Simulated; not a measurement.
# Ho4Ni4Os4, LDA +U: a self-consistent calculation at fixed positions

Program: an electronic-structure code (development build), plane waves with its own PAW datasets. The cell is a known structure type with other elements put in, at an estimated volume. It was generated, and needn't be a real material.

## Input

Lengths are in Å, energies in eV and positions fractional. Keys for the starting density, mixing and convergence are left out.

```yaml
crystal:
  lattice:
    - [6.72509388, 0.0, 0.0]
    - [0.0, 4.22107966, 0.0]
    - [0.0, 0.0, 7.22569884]
  atoms:
    - { symbol: Ho, position: [0.023, 0.25, 0.195] }
    - { symbol: Ho, position: [0.477, 0.75, 0.695] }
    - { symbol: Ho, position: [0.523, 0.25, 0.305] }
    - { symbol: Ho, position: [0.977, 0.75, 0.805] }
    - { symbol: Ni, position: [0.798, 0.25, 0.589] }
    - { symbol: Ni, position: [0.702, 0.75, 0.089] }
    - { symbol: Ni, position: [0.298, 0.25, 0.911] }
    - { symbol: Ni, position: [0.202, 0.75, 0.411] }
    - { symbol: Os, position: [0.19, 0.25, 0.573] }
    - { symbol: Os, position: [0.31, 0.75, 0.073] }
    - { symbol: Os, position: [0.69, 0.25, 0.927] }
    - { symbol: Os, position: [0.81, 0.75, 0.427] }
kpoints:
  mp_grid: { grid: [3, 4, 3], shift: [0.0, 0.5, 0.0] }
magnetization:
  spin_polarized: false
scf:
  occupations: { method: fermi_dirac }
hamiltonian:
  pseudopotentials: { kind: paw }
  xc: lda
  hubbard:
    projectors: all-electron-ortho-atomic
    sites:
      - { species: Ho, l: f, u_eff: 6.15 }
      - { species: Ni, l: d, u_eff: 4.87 }
basis:
  ecutwfc: 420
```

## Result

- Free energy: -111934.5427 eV per cell, -9327.8786 eV per atom (its zero depends on the PAW datasets)
- Energy extrapolated to zero smearing: -111934.2114 eV per cell
- Valence electrons: 220
- k-points at the start of the run: 8
- Spin: not polarised

Electrons near each atom are the smooth valence density's integral over a sphere (radii in Å: Ho 1.40, Ni 1.38, Os 1.40). The spheres may overlap, only waves up to 11 Å⁻¹ are summed, and the values aren't ionic charges.

| Atom | Electrons |
|---|---|
| Ho 1 | 19.05 |
| Ho 2 | 19.05 |
| Ho 3 | 19.05 |
| Ho 4 | 19.05 |
| Ni 5 | 18.10 |
| Ni 6 | 18.10 |
| Ni 7 | 18.10 |
| Ni 8 | 18.10 |
| Os 9 | 14.88 |
| Os 10 | 14.88 |
| Os 11 | 14.88 |
| Os 12 | 14.88 |

Eigenvalues of the Hubbard occupation matrices (for one spin):

- Ho 1 4f: 0.02 0.15 1.00 1.00 1.00 1.00 1.00
- Ho 2 4f: 0.02 0.15 1.00 1.00 1.00 1.00 1.00
- Ho 3 4f: 0.02 0.15 1.00 1.00 1.00 1.00 1.00
- Ho 4 4f: 0.02 0.15 1.00 1.00 1.00 1.00 1.00
- Ni 5 3d: 0.85 0.86 0.88 0.93 0.94
- Ni 6 3d: 0.85 0.86 0.88 0.93 0.94
- Ni 7 3d: 0.85 0.86 0.88 0.93 0.94
- Ni 8 3d: 0.85 0.86 0.88 0.93 0.94

Long-wave Fourier components of the smooth valence density, as its integral over the cell times exp(-iG·r), in electrons:

| h k l | d, Å | Re | Im |
|---|---|---|---|
| 1 0 1 | 4.923 | -9.84 | 0.00 |
| 1 0 -1 | 4.923 | -9.84 | 0.00 |
| 0 1 1 | 3.645 | -6.64 | 0.00 |
| 0 1 -1 | 3.645 | 6.64 | 0.00 |
| 0 0 2 | 3.613 | 5.30 | 0.00 |
| 2 0 0 | 3.362 | -21.3 | 0.00 |
| 1 1 1 | 3.204 | -16.1 | 0.00 |
| 1 1 -1 | 3.204 | -16.1 | 0.00 |
| 1 -1 1 | 3.204 | 16.1 | 0.00 |
| 1 -1 -1 | 3.204 | 16.1 | 0.00 |
| 1 0 2 | 3.183 | 14.7 | 0.00 |
| 1 0 -2 | 3.183 | -14.7 | 0.00 |
| 2 0 1 | 3.049 | -20.2 | 0.00 |
| 2 0 -1 | 3.049 | 20.2 | 0.00 |

This state isn't known to be the ground state.
